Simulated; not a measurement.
# Cl8Pa2, a composed functional: a self-consistent calculation at fixed positions

Program: an electronic-structure code (development build), plane waves with its own PAW datasets. The cell is strained, with displaced atoms. It was generated, and needn't be a real material.

## Input

Lengths are in Å, energies in eV and positions fractional. Keys for the starting density, mixing and convergence are left out.

```yaml
crystal:
  lattice:
    - [-4.227376, 4.196169, 3.781898]
    - [4.166144, -4.203835, 3.721917]
    - [4.226664, 4.203123, -3.790482]
  atoms:
    - { symbol: Cl, position: [0.37288, 0.804348, 0.57651] }
    - { symbol: Cl, position: [0.802366, 0.747234, 0.439628] }
    - { symbol: Cl, position: [0.741907, 0.805448, 0.943837] }
    - { symbol: Cl, position: [0.794704, 0.33951, 0.043069] }
    - { symbol: Cl, position: [0.652756, 0.216303, 0.442011] }
    - { symbol: Cl, position: [0.204368, 0.644663, 0.94175] }
    - { symbol: Cl, position: [0.237929, 0.175881, 0.040231] }
    - { symbol: Cl, position: [0.186879, 0.264382, 0.543526] }
    - { symbol: Pa, position: [0.109222, 0.86501, 0.238158] }
    - { symbol: Pa, position: [0.856958, 0.105971, 0.744147] }
kpoints:
  mp_grid: { grid: [3, 3, 3], shift: [0.5, 0.5, 0.0] }
magnetization:
  spin_polarized: false
scf:
  occupations: { method: gaussian, width: 0.0846 }
  lower_state_search: "off"
hamiltonian:
  pseudopotentials: { kind: paw }
  xc:
    exchange: { pbe: { weight: 1.0, kappa: 0.612, mu: 0.2437 } }
    correlation: pbe
basis:
  ecutwfc: 420
```

## Result

- Free energy: -36040.0037 eV per cell, -3604.0004 eV per atom (its zero depends on the PAW datasets)
- Energy extrapolated to zero smearing: -36039.9422 eV per cell
- Valence electrons: 82
- k-points at the start of the run: 14
- Spin: not polarised

Electrons near each atom are the smooth valence density's integral over a sphere (radii in Å: Cl 1.28, Pa 1.40). The spheres may overlap, only waves up to 11 Å⁻¹ are summed, and the values aren't ionic charges.

| Atom | Electrons |
|---|---|
| Cl 1 | 6.24 |
| Cl 2 | 6.27 |
| Cl 3 | 6.29 |
| Cl 4 | 6.28 |
| Cl 5 | 6.21 |
| Cl 6 | 6.23 |
| Cl 7 | 6.26 |
| Cl 8 | 6.22 |
| Pa 9 | 9.62 |
| Pa 10 | 9.69 |

Long-wave Fourier components of the smooth valence density, as its integral over the cell times exp(-iG·r), in electrons:

| h k l | d, Å | Re | Im |
|---|---|---|---|
| 1 -1 0 | 5.937 | 0.08 | 1.54 |
| 0 0 1 | 5.936 | 0.85 | 1.18 |
| 1 0 -1 | 5.639 | 12.3 | 0.78 |
| 0 1 -1 | 5.601 | -9.58 | -0.05 |
| 1 0 0 | 5.590 | 12.9 | 2.09 |
| 0 1 0 | 5.549 | 13.7 | 0.90 |
| 1 -1 1 | 4.200 | -19.8 | -2.36 |
| 1 -1 -1 | 4.196 | 18.9 | 0.01 |
| 1 1 -1 | 3.752 | 1.11 | -0.06 |
| 1 0 -2 | 3.378 | 2.47 | -0.37 |
| 2 -1 -1 | 3.376 | -2.26 | 0.14 |
| 0 1 -2 | 3.370 | -1.32 | -1.00 |
| 2 -1 0 | 3.366 | 2.48 | -1.32 |
| 1 -2 1 | 3.351 | 0.25 | 0.13 |

This state isn't known to be the ground state.
